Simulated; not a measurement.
# SmSn2PbO6, PBE: a self-consistent calculation at fixed positions

Program: an electronic-structure code (development build), plane waves with its own PAW datasets. The cell is a known structure type with other elements put in, at an estimated volume. It was generated, and needn't be a real material.

## Input

Lengths are in Å, energies in eV and positions fractional. Keys for the starting density, mixing and convergence are left out.

```yaml
crystal:
  lattice:
    - [0.0, 4.130451, 4.130451]
    - [4.130451, 0.0, 4.130451]
    - [4.130451, 4.130451, 0.0]
  atoms:
    - { symbol: Sm, position: [0.5, 0.5, 0.5] }
    - { symbol: Sn, position: [0.25, 0.25, 0.25] }
    - { symbol: Sn, position: [0.75, 0.75, 0.75] }
    - { symbol: Pb, position: [0.0, 0.0, 0.0] }
    - { symbol: O, position: [0.765, 0.235, 0.235] }
    - { symbol: O, position: [0.235, 0.765, 0.235] }
    - { symbol: O, position: [0.235, 0.765, 0.765] }
    - { symbol: O, position: [0.765, 0.235, 0.765] }
    - { symbol: O, position: [0.235, 0.235, 0.765] }
    - { symbol: O, position: [0.765, 0.765, 0.235] }
kpoints:
  mp_grid: { grid: [4, 4, 4], shift: [0.0, 0.0, 0.0] }
magnetization:
  spin_polarized: true
  magnetic_field: 9.22
scf:
  occupations: { method: fermi_dirac }
hamiltonian:
  pseudopotentials: { kind: paw }
  xc: pbe
basis:
  ecutwfc: 420
```

## Result

- Free energy: -35598.1574 eV per cell, -3559.8157 eV per atom (its zero depends on the PAW datasets)
- Energy extrapolated to zero smearing: -35598.0806 eV per cell
- Valence electrons: 94
- k-points at the start of the run: 8
- Spin: collinear
- Total spin moment of the cell: about 4.0 μB

Electrons near each atom are the smooth valence density's integral over a sphere (radii in Å: Sm 1.40, Sn 1.40, Pb 1.40, O 0.95). The spheres may overlap, only waves up to 11 Å⁻¹ are summed, and the values aren't ionic charges. The spin moments are the program's own, from other spheres that don't overlap.

| Atom | Electrons | Spin moment, μB |
|---|---|---|
| Sm 1 | 14.10 | 4.50 |
| Sn 2 | 11.81 | 0.01 |
| Sn 3 | 11.81 | 0.01 |
| Pb 4 | 13.46 | -0.05 |
| O 5 | 5.72 | -0.10 |
| O 6 | 5.72 | -0.10 |
| O 7 | 5.72 | -0.10 |
| O 8 | 5.72 | -0.10 |
| O 9 | 5.72 | -0.10 |
| O 10 | 5.72 | -0.10 |

Long-wave Fourier components of the smooth valence density, as its integral over the cell times exp(-iG·r), in electrons:

| h k l | d, Å | Re | Im |
|---|---|---|---|
| 0 0 1 | 4.769 | 1.44 | 0.00 |
| 0 1 0 | 4.769 | 1.44 | 0.00 |
| 1 0 0 | 4.769 | 1.44 | 0.00 |
| 1 1 1 | 4.769 | 1.44 | 0.00 |
| 0 1 1 | 4.130 | 11.4 | 0.00 |
| 1 0 1 | 4.130 | 11.4 | 0.00 |
| 1 1 0 | 4.130 | 11.4 | 0.00 |
| 0 1 -1 | 2.921 | 22.8 | 0.00 |
| 1 0 -1 | 2.921 | 22.8 | 0.00 |
| 1 1 2 | 2.921 | 22.8 | 0.00 |
| 1 2 1 | 2.921 | 22.8 | 0.00 |
| 1 -1 0 | 2.921 | 22.8 | 0.00 |
| 2 1 1 | 2.921 | 22.8 | 0.00 |
| 0 1 2 | 2.491 | -1.67 | 0.00 |

This state isn't known to be the ground state. An open f shell has many self-consistent states, and a run often ends in a higher one.
